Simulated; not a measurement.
# Cd2Ti2O6, r2SCAN: a self-consistent calculation at fixed positions

Program: an electronic-structure code (development build), plane waves with its own PAW datasets. The cell is a known structure type with other elements put in, at an estimated volume. It was generated, and needn't be a real material.

## Input

Lengths are in Å, energies in eV and positions fractional. Keys for the starting density, mixing and convergence are left out.

```yaml
crystal:
  lattice:
    - [2.80126157, 4.8519243, 0.0]
    - [-2.80126157, 4.8519243, 0.0]
    - [0.0, -3.23461654, 5.01572444]
  atoms:
    - { symbol: Cd, position: [0.2871, 0.2871, 0.8613] }
    - { symbol: Cd, position: [0.7871, 0.7871, 0.3613] }
    - { symbol: Ti, position: [0.0, 0.0, 0.0] }
    - { symbol: Ti, position: [0.5, 0.5, 0.5] }
    - { symbol: O, position: [0.109, 0.3638, 0.1923] }
    - { symbol: O, position: [0.7195, 0.109, 0.1923] }
    - { symbol: O, position: [0.3638, 0.7195, 0.1923] }
    - { symbol: O, position: [0.2195, 0.8638, 0.6923] }
    - { symbol: O, position: [0.8638, 0.609, 0.6923] }
    - { symbol: O, position: [0.609, 0.2195, 0.6923] }
kpoints:
  mp_grid: { grid: [4, 4, 4], shift: [0.0, 0.0, 0.0] }
magnetization:
  spin_polarized: false
scf:
  occupations: { method: fermi_dirac }
  lower_state_search: "off"
hamiltonian:
  pseudopotentials: { kind: paw }
  xc: r2scan
basis:
  ecutwfc: 500
```

## Result

- Free energy: -24963.0029 eV per cell, -2496.3003 eV per atom (its zero depends on the PAW datasets)
- Energy extrapolated to zero smearing: -24963.0029 eV per cell
- Valence electrons: 100
- k-points at the start of the run: 13
- Spin: not polarised

Electrons near each atom are the smooth valence density's integral over a sphere (radii in Å: Cd 1.40, Ti 1.40, O 0.95). The spheres may overlap, only waves up to 11 Å⁻¹ are summed, and the values aren't ionic charges.

| Atom | Electrons |
|---|---|
| Cd 1 | 18.67 |
| Cd 2 | 18.67 |
| Ti 3 | 10.73 |
| Ti 4 | 10.73 |
| O 5 | 5.62 |
| O 6 | 5.62 |
| O 7 | 5.62 |
| O 8 | 5.62 |
| O 9 | 5.62 |
| O 10 | 5.62 |

Long-wave Fourier components of the smooth valence density, as the integral over the cell of the density times exp(-iG·r), in electrons:

| h k l | d, Å | Re | Im |
|---|---|---|---|
| 0 1 -1 | 4.078 | -7.33 | -16.3 |
| 1 0 -1 | 4.078 | -7.33 | -16.3 |
| 1 1 0 | 4.078 | -7.33 | 16.3 |
| 0 1 1 | 2.973 | 26.3 | -22.3 |
| 1 0 1 | 2.973 | 26.3 | -22.3 |
| 1 1 -2 | 2.973 | 26.3 | 22.3 |
| 1 2 -1 | 2.801 | 26.9 | 0.00 |
| 1 -1 0 | 2.801 | 26.9 | 0.00 |
| 2 1 -1 | 2.801 | 26.9 | 0.00 |
| 0 0 2 | 2.508 | -9.36 | 7.62 |
| 1 2 0 | 2.446 | 17.3 | 6.64 |
| 1 -1 1 | 2.446 | 17.3 | 6.64 |
| 1 -1 -1 | 2.446 | -17.3 | 6.64 |
| 2 1 0 | 2.446 | -17.3 | -6.64 |

This state isn't known to be the ground state.
